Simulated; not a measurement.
# In4Ge2S10, r2SCAN: a self-consistent calculation at fixed positions

Program: an electronic-structure code (development build), plane waves with its own PAW datasets. The cell is a known structure type with other elements put in, then strained and with its atoms displaced. It was generated, and needn't be a real material.

## Input

Lengths are in Å, energies in eV and positions fractional. Keys for the starting density, mixing and convergence are left out.

```yaml
crystal:
  lattice:
    - [7.661606, -0.121264, -0.085295]
    - [-0.173914, 11.151806, -0.075265]
    - [-0.043045, -0.026484, 3.892795]
  atoms:
    - { symbol: In, position: [0.434031, 0.173127, 0.498209] }
    - { symbol: In, position: [0.546009, 0.831191, 0.492999] }
    - { symbol: In, position: [0.926706, 0.33245, 0.5198] }
    - { symbol: In, position: [0.062773, 0.671097, 0.514973] }
    - { symbol: Ge, position: [0.996369, 0.001276, 0.004271] }
    - { symbol: Ge, position: [0.504874, 0.493273, 0.01547] }
    - { symbol: S, position: [0.823673, 0.075528, 0.497887] }
    - { symbol: S, position: [0.186235, 0.93301, 0.507251] }
    - { symbol: S, position: [0.32162, 0.417512, 0.48487] }
    - { symbol: S, position: [0.67803, 0.579247, 0.513809] }
    - { symbol: S, position: [0.153288, 0.201097, 0.012685] }
    - { symbol: S, position: [0.85669, 0.796567, 0.963173] }
    - { symbol: S, position: [0.653344, 0.294057, 0.014941] }
    - { symbol: S, position: [0.365851, 0.700168, 0.018516] }
    - { symbol: S, position: [0.508356, 0.999394, 0.03578] }
    - { symbol: S, position: [0.997163, 0.49696, 0.999608] }
kpoints:
  mp_grid: { grid: [3, 2, 5], shift: [0.5, 0.5, 0.5] }
magnetization:
  spin_polarized: false
scf:
  occupations: { method: cold, width: 0.0136 }
  lower_state_search: "off"
hamiltonian:
  pseudopotentials: { kind: paw }
  xc: r2scan
basis:
  ecutwfc: 500
```

## Result

- Free energy: -40114.0841 eV per cell, -2507.1303 eV per atom (its zero depends on the PAW datasets)
- Energy extrapolated to zero smearing: -40114.0840 eV per cell
- Valence electrons: 140
- k-points at the start of the run: 15
- Spin: not polarised

Electrons near each atom are the smooth valence density's integral over a sphere (radii in Å: In 1.40, Ge 1.40, S 1.32). The spheres may overlap, only waves up to 11 Å⁻¹ are summed, and the values aren't ionic charges.

| Atom | Electrons |
|---|---|
| In 1 | 11.14 |
| In 2 | 11.18 |
| In 3 | 11.15 |
| In 4 | 11.13 |
| Ge 5 | 12.77 |
| Ge 6 | 12.74 |
| S 7 | 5.22 |
| S 8 | 5.22 |
| S 9 | 5.21 |
| S 10 | 5.21 |
| S 11 | 5.21 |
| S 12 | 5.20 |
| S 13 | 5.24 |
| S 14 | 5.23 |
| S 15 | 5.21 |
| S 16 | 5.23 |

Long-wave Fourier components of the smooth valence density, as its integral over the cell times exp(-iG·r), in electrons:

| h k l | d, Å | Re | Im |
|---|---|---|---|
| 0 1 0 | 11.147 | 0.16 | -1.19 |
| 1 0 0 | 7.657 | -1.03 | 0.42 |
| 1 -1 0 | 6.407 | 5.73 | -1.29 |
| 1 1 0 | 6.220 | 7.14 | -1.20 |
| 0 2 0 | 5.573 | 6.07 | 1.01 |
| 1 -2 0 | 4.576 | 8.76 | 2.51 |
| 1 2 0 | 4.440 | -6.55 | -0.59 |
| 0 0 1 | 3.892 | -7.16 | -0.83 |
| 2 0 0 | 3.829 | 40.9 | 2.66 |
| 0 3 0 | 3.716 | 1.24 | -1.59 |
| 0 1 -1 | 3.691 | 0.80 | 0.27 |
| 0 1 1 | 3.658 | -1.07 | -1.17 |
| 2 -1 0 | 3.657 | -13.0 | -1.75 |
| 2 1 0 | 3.586 | 13.6 | 3.36 |

This state isn't known to be the ground state.
